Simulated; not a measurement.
# Si2TmO7Li2Ta2La, PBEsol: a self-consistent calculation at fixed positions

Program: an electronic-structure code (development build), plane waves with its own PAW datasets. The cell is a stack of two films. It was generated, and needn't be a real material.

## Input

Lengths are in Å, energies in eV and positions fractional. Keys for the starting density, mixing and convergence are left out.

```yaml
crystal:
  lattice:
    - [3.916659, 0.006121, -0.021335]
    - [0.006359, 4.027515, 0.015656]
    - [-0.072411, 0.051141, 12.99944]
  atoms:
    - { symbol: Si, position: [0.352491, 0.363566, 0.208355] }
    - { symbol: Si, position: [0.884471, 0.341799, 0.127119] }
    - { symbol: Tm, position: [0.312617, 0.846498, 0.045095] }
    - { symbol: O, position: [0.274245, 0.843264, 0.810933] }
    - { symbol: O, position: [0.805302, 0.320997, 0.892306] }
    - { symbol: O, position: [0.33274, 0.812119, 0.482799] }
    - { symbol: Li, position: [0.755847, 0.831525, 0.835754] }
    - { symbol: Li, position: [0.344133, 0.323013, 0.845677] }
    - { symbol: O, position: [0.382618, 0.314282, 0.349762] }
    - { symbol: O, position: [0.822816, 0.789963, 0.340296] }
    - { symbol: O, position: [0.316524, 0.312848, 0.63839] }
    - { symbol: O, position: [0.819798, 0.818147, 0.640786] }
    - { symbol: Ta, position: [0.317463, 0.794633, 0.662068] }
    - { symbol: Ta, position: [0.306641, 0.821475, 0.33318] }
    - { symbol: La, position: [0.837715, 0.254635, 0.48667] }
kpoints:
  mp_grid: { grid: [5, 5, 2], shift: [0.5, 0.5, 0.5] }
magnetization:
  spin_polarized: false
scf:
  occupations: { method: fermi_dirac, width: 0.0281 }
  lower_state_search: "off"
hamiltonian:
  pseudopotentials: { kind: paw }
  xc: pbesol
basis:
  ecutwfc: 420
```

## Result

- Free energy: -44155.8694 eV per cell, -2943.7246 eV per atom (its zero depends on the PAW datasets)
- Energy extrapolated to zero smearing: -44155.8415 eV per cell
- Valence electrons: 116
- k-points at the start of the run: 25
- Spin: not polarised

Electrons near each atom are the smooth valence density's integral over a sphere (radii in Å: Si 1.40, Tm 1.40, O 0.95, Li 1.40, Ta 1.40, La 1.40). The spheres may overlap, only waves up to 11 Å⁻¹ are summed, and the values aren't ionic charges.

| Atom | Electrons |
|---|---|
| Si 1 | 4.25 |
| Si 2 | 3.55 |
| Tm 3 | 20.85 |
| O 4 | 5.67 |
| O 5 | 5.48 |
| O 6 | 5.73 |
| Li 7 | 3.37 |
| Li 8 | 3.40 |
| O 9 | 5.85 |
| O 10 | 5.79 |
| O 11 | 5.72 |
| O 12 | 5.77 |
| Ta 13 | 11.77 |
| Ta 14 | 12.10 |
| La 15 | 8.17 |

Long-wave Fourier components of the smooth valence density, as its integral over the cell times exp(-iG·r), in electrons:

| h k l | d, Å | Re | Im |
|---|---|---|---|
| 0 0 1 | 12.999 | -7.91 | -0.88 |
| 0 0 2 | 6.499 | 7.02 | 0.19 |
| 0 0 3 | 4.333 | 23.2 | -10.3 |
| 0 1 0 | 4.027 | 15.9 | 26.1 |
| 1 0 0 | 3.917 | -13.8 | -30.3 |
| 0 1 1 | 3.856 | 4.65 | 3.33 |
| 0 1 -1 | 3.838 | 2.65 | 4.10 |
| 1 0 -1 | 3.761 | 1.71 | -8.51 |
| 1 0 1 | 3.739 | -4.95 | -3.89 |
| 0 1 2 | 3.436 | 13.2 | -2.78 |
| 0 1 -2 | 3.411 | -2.08 | 4.38 |
| 1 0 -2 | 3.371 | 9.59 | -4.25 |
| 1 0 2 | 3.338 | -10.6 | -0.81 |
| 0 0 4 | 3.250 | -15.2 | -19.4 |

This state isn't known to be the ground state.
